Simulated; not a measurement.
# Ru2O4, PBE0: a self-consistent calculation at fixed positions

Program: an electronic-structure code (development build), plane waves with its own PAW datasets. The cell is strained, with displaced atoms. It was generated, and needn't be a real material.

## Input

Lengths are in Å, energies in eV and positions fractional. Keys for the starting density, mixing and convergence are left out.

```yaml
crystal:
  lattice:
    - [4.575819, -0.083613, -0.124888]
    - [-0.083613, 4.353092, -0.072564]
    - [-0.086096, -0.050024, 3.043742]
  atoms:
    - { symbol: Ru, position: [0.998841, 0.998343, 0.991058], spin: 2.0 }
    - { symbol: Ru, position: [0.501674, 0.499788, 0.500866], spin: 2.0 }
    - { symbol: O, position: [0.318239, 0.31364, 0.998937] }
    - { symbol: O, position: [0.181995, 0.798426, 0.508864] }
    - { symbol: O, position: [0.693973, 0.706033, 0.008582] }
    - { symbol: O, position: [0.800071, 0.182564, 0.497638] }
kpoints:
  mp_grid: { grid: [4, 4, 6], shift: [0, 0, 0] }
magnetization:
  spin_polarized: true
scf:
  occupations: { method: fermi_dirac }
hamiltonian:
  pseudopotentials: { kind: paw }
  xc: pbe0
basis:
  ecutwfc: 420
```

## Result

- Free energy: -14024.1810 eV per cell, -2337.3635 eV per atom (its zero depends on the PAW datasets)
- Energy extrapolated to zero smearing: -14024.1794 eV per cell
- Valence electrons: 56
- k-points at the start of the run: 52
- Spin: collinear
- Total spin moment of the cell: about 0.0 μB

Electrons near each atom are the smooth valence density's integral over a sphere (radii in Å: Ru 1.40, O 0.95). The spheres may overlap, only waves up to 11 Å⁻¹ are summed, and the values aren't ionic charges. The spin moments are the program's own, from other spheres that don't overlap.

| Atom | Electrons | Spin moment, μB |
|---|---|---|
| Ru 1 | 16.06 | 0.03 |
| Ru 2 | 16.01 | -0.01 |
| O 3 | 5.87 | 0.04 |
| O 4 | 5.80 | 0.01 |
| O 5 | 5.87 | -0.02 |
| O 6 | 5.81 | -0.06 |

Long-wave Fourier components of the smooth valence density, as the integral over the cell of the density times exp(-iG·r), in electrons:

| h k l | d, Å | Re | Im |
|---|---|---|---|
| 1 0 0 | 4.568 | -0.18 | 0.59 |
| 0 1 0 | 4.349 | 0.26 | 0.55 |
| 1 -1 0 | 3.213 | 22.3 | 0.09 |
| 1 1 0 | 3.090 | 21.6 | 1.82 |
| 0 0 1 | 3.039 | -0.03 | 0.56 |
| 1 0 -1 | 2.599 | 9.97 | -0.64 |
| 0 1 -1 | 2.533 | 10.6 | -0.39 |
| 1 0 1 | 2.467 | 10.2 | 0.44 |
| 0 1 1 | 2.451 | 10.1 | 0.57 |
| 2 0 0 | 2.284 | 3.91 | -0.24 |
| 1 1 -1 | 2.238 | -11.8 | -0.79 |
| 1 -1 -1 | 2.223 | 11.7 | 0.05 |
| 1 -1 1 | 2.192 | 11.8 | 0.34 |
| 0 2 0 | 2.175 | 3.04 | 0.21 |

A later search on this cell and these settings reached a state 85 meV per atom lower, so the state above isn't the ground state.
